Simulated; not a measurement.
# TlCl, PBEsol: a self-consistent calculation at fixed positions

Program: an electronic-structure code (development build), plane waves with its own PAW datasets. The cell is a known structure type with other elements put in, then strained and with its atoms displaced. It was generated, and needn't be a real material.

## Input

Lengths are in Å, energies in eV and positions fractional. Keys for the starting density, mixing and convergence are left out.

```yaml
crystal:
  lattice:
    - [3.651009, 0.004777, 0.06204]
    - [0.004777, 3.719588, 0.062662]
    - [0.06204, 0.062662, 3.839631]
  atoms:
    - { symbol: Tl, position: [0.993334, 0.989601, 0.001356] }
    - { symbol: Cl, position: [0.481963, 0.502915, 0.490498] }
kpoints:
  mp_grid: { grid: [5, 5, 5], shift: [0.5, 0.5, 0.5] }
magnetization:
  spin_polarized: false
scf:
  occupations: { method: fermi_dirac }
  lower_state_search: "off"
hamiltonian:
  pseudopotentials: { kind: paw }
  xc: pbesol
basis:
  ecutwfc: 420
```

## Result

- Free energy: -12358.3119 eV per cell, -6179.1559 eV per atom (its zero depends on the PAW datasets)
- Energy extrapolated to zero smearing: -12358.3119 eV per cell
- Valence electrons: 20
- k-points at the start of the run: 63
- Spin: not polarised

Electrons near each atom are the smooth valence density's integral over a sphere (radii in Å: Tl 1.40, Cl 1.28). The spheres may overlap, only waves up to 11 Å⁻¹ are summed, and the values aren't ionic charges.

| Atom | Electrons |
|---|---|
| Tl 1 | 11.14 |
| Cl 2 | 6.15 |

Long-wave Fourier components of the smooth valence density, as its integral over the cell times exp(-iG·r), in electrons:

| h k l | d, Å | Re | Im |
|---|---|---|---|
| 0 0 1 | 3.836 | 3.91 | -0.35 |
| 0 1 0 | 3.718 | 3.82 | 0.62 |
| 1 0 0 | 3.650 | 3.83 | -0.15 |
| 0 1 1 | 2.715 | 9.16 | 0.47 |
| 1 0 1 | 2.689 | 9.00 | 0.72 |
| 0 1 -1 | 2.627 | 8.71 | 0.21 |
| 1 1 0 | 2.607 | 8.59 | 0.89 |
| 1 -1 0 | 2.602 | 8.58 | 0.23 |
| 1 0 -1 | 2.602 | 8.60 | 0.44 |
| 1 1 1 | 2.205 | 2.76 | 0.17 |
| 1 -1 1 | 2.154 | 2.73 | -0.47 |
| 1 -1 -1 | 2.153 | 2.71 | -0.19 |
| 1 1 -1 | 2.111 | 2.62 | 0.43 |
| 0 0 2 | 1.918 | 4.67 | 0.08 |

This state isn't known to be the ground state.
